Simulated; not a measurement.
# O3La, r2SCAN with spin-orbit coupling: a self-consistent calculation at fixed positions

Program: an electronic-structure code (development build), plane waves with its own PAW datasets. The cell is a known structure type with other elements put in, at an estimated volume. It was generated, and needn't be a real material.

## Input

Lengths are in Å, energies in eV and positions fractional. Keys for the starting density, mixing and convergence are left out.

```yaml
crystal:
  lattice:
    - [3.688261, 0.0, 0.0]
    - [0.0, 3.688261, 0.0]
    - [0.0, 0.0, 3.688261]
  atoms:
    - { symbol: O, position: [0.0, 0.5, 0.5] }
    - { symbol: O, position: [0.5, 0.0, 0.5] }
    - { symbol: O, position: [0.5, 0.5, 0.0] }
    - { symbol: La, position: [0.0, 0.0, 0.0] }
kpoints:
  mp_grid: { grid: [5, 5, 5], shift: [0.5, 0.5, 0.5] }
magnetization:
  noncollinear: true
  spin_orbit: true
scf:
  occupations: { method: cold, width: 0.0479 }
hamiltonian:
  pseudopotentials: { kind: paw_fr }
  xc: r2scan
basis:
  ecutwfc: 500
```

## Result

- Free energy: -7954.2553 eV per cell, -1988.5638 eV per atom (its zero depends on the PAW datasets)
- Energy extrapolated to zero smearing: -7954.2566 eV per cell
- Valence electrons: 29
- k-points at the start of the run: 10
- Spin: spinor wavefunctions, with every site's spin moment under 0.01 μB

Electrons near each atom are the smooth valence density's integral over a sphere (radii in Å: O 0.95, La 1.40). The spheres may overlap, only waves up to 11 Å⁻¹ are summed, and the values aren't ionic charges.

| Atom | Electrons |
|---|---|
| O 1 | 5.41 |
| O 2 | 5.41 |
| O 3 | 5.41 |
| La 4 | 8.15 |

Long-wave Fourier components of the smooth valence density, as its integral over the cell times exp(-iG·r), in electrons:

| h k l | d, Å | Re | Im |
|---|---|---|---|
| 0 0 1 | 3.688 | 0.51 | 0.00 |
| 0 1 0 | 3.688 | 0.51 | 0.00 |
| 1 0 0 | 3.688 | 0.51 | 0.00 |
| 0 1 1 | 2.608 | -0.94 | 0.00 |
| 0 1 -1 | 2.608 | -0.94 | 0.00 |
| 1 0 1 | 2.608 | -0.94 | 0.00 |
| 1 0 -1 | 2.608 | -0.94 | 0.00 |
| 1 1 0 | 2.608 | -0.94 | 0.00 |
| 1 -1 0 | 2.608 | -0.94 | 0.00 |
| 1 1 1 | 2.129 | 11.4 | 0.00 |
| 1 1 -1 | 2.129 | 11.4 | 0.00 |
| 1 -1 1 | 2.129 | 11.4 | 0.00 |
| 1 -1 -1 | 2.129 | 11.4 | 0.00 |
| 0 0 2 | 1.844 | 8.76 | 0.00 |

A later search on this cell and these settings reached a state 250 meV per atom lower, so the state above isn't the ground state.
